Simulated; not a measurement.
# K2Sn2Sb2, LDA: a self-consistent calculation at fixed positions

Program: an electronic-structure code (development build), plane waves with its own PAW datasets. The cell is a known structure type with other elements put in, at an estimated volume, with no exact symmetry. It was generated, and needn't be a real material.

## Input

Lengths are in Å, energies in eV and positions fractional. Keys for the starting density, mixing and convergence are left out.

```yaml
crystal:
  lattice:
    - [2.09887795, 3.71041519, -0.02554276]
    - [-2.16304833, 3.74746373, -0.00816775]
    - [-0.0524878, -0.05879499, 12.94911961]
  atoms:
    - { symbol: K, position: [0.23161, 0.456765, 0.712289] }
    - { symbol: K, position: [0.647658, 0.678061, 0.210751] }
    - { symbol: Sn, position: [0.072626, 0.974815, 0.005095] }
    - { symbol: Sn, position: [0.023702, 0.991674, 0.503391] }
    - { symbol: Sb, position: [0.363743, 0.302556, 0.380945] }
    - { symbol: Sb, position: [0.659676, 0.706254, 0.893637] }
kpoints:
  mp_grid: { grid: [5, 5, 2], shift: [0.0, 0.5, 0.5] }
magnetization:
  spin_polarized: false
scf:
  occupations: { method: fermi_dirac, width: 0.0106 }
  lower_state_search: "off"
hamiltonian:
  pseudopotentials: { kind: paw }
  xc: lda
basis:
  ecutwfc: 420
```

## Result

- Free energy: -27424.8249 eV per cell, -4570.8041 eV per atom (its zero depends on the PAW datasets)
- Energy extrapolated to zero smearing: -27424.8249 eV per cell
- Valence electrons: 76
- k-points at the start of the run: 25
- Spin: not polarised

Electrons near each atom are the smooth valence density's integral over a sphere (radii in Å: K 1.40, Sn 1.40, Sb 1.40). The spheres may overlap, only waves up to 11 Å⁻¹ are summed, and the values aren't ionic charges.

| Atom | Electrons |
|---|---|
| K 1 | 7.86 |
| K 2 | 7.86 |
| Sn 3 | 12.31 |
| Sn 4 | 12.22 |
| Sb 5 | 13.17 |
| Sb 6 | 13.24 |

Long-wave Fourier components of the smooth valence density, as its integral over the cell times exp(-iG·r), in electrons:

| h k l | d, Å | Re | Im |
|---|---|---|---|
| 0 0 1 | 12.948 | 0.82 | -1.02 |
| 0 0 2 | 6.474 | 14.9 | 17.6 |
| 0 0 3 | 4.316 | 2.09 | 0.95 |
| 1 1 0 | 3.728 | 1.62 | -2.31 |
| 0 1 0 | 3.728 | 4.58 | 5.95 |
| 1 0 0 | 3.672 | 2.82 | -5.82 |
| 1 1 -1 | 3.592 | -2.54 | -16.5 |
| 0 1 1 | 3.585 | -5.22 | 14.8 |
| 0 1 -1 | 3.580 | 6.90 | 19.9 |
| 1 1 1 | 3.574 | -1.62 | -17.2 |
| 1 0 -1 | 3.544 | -0.62 | 7.05 |
| 1 0 1 | 3.522 | -1.84 | 17.1 |
| 1 1 -2 | 3.244 | 20.6 | 5.17 |
| 0 0 4 | 3.237 | 5.46 | 12.4 |

This state isn't known to be the ground state.
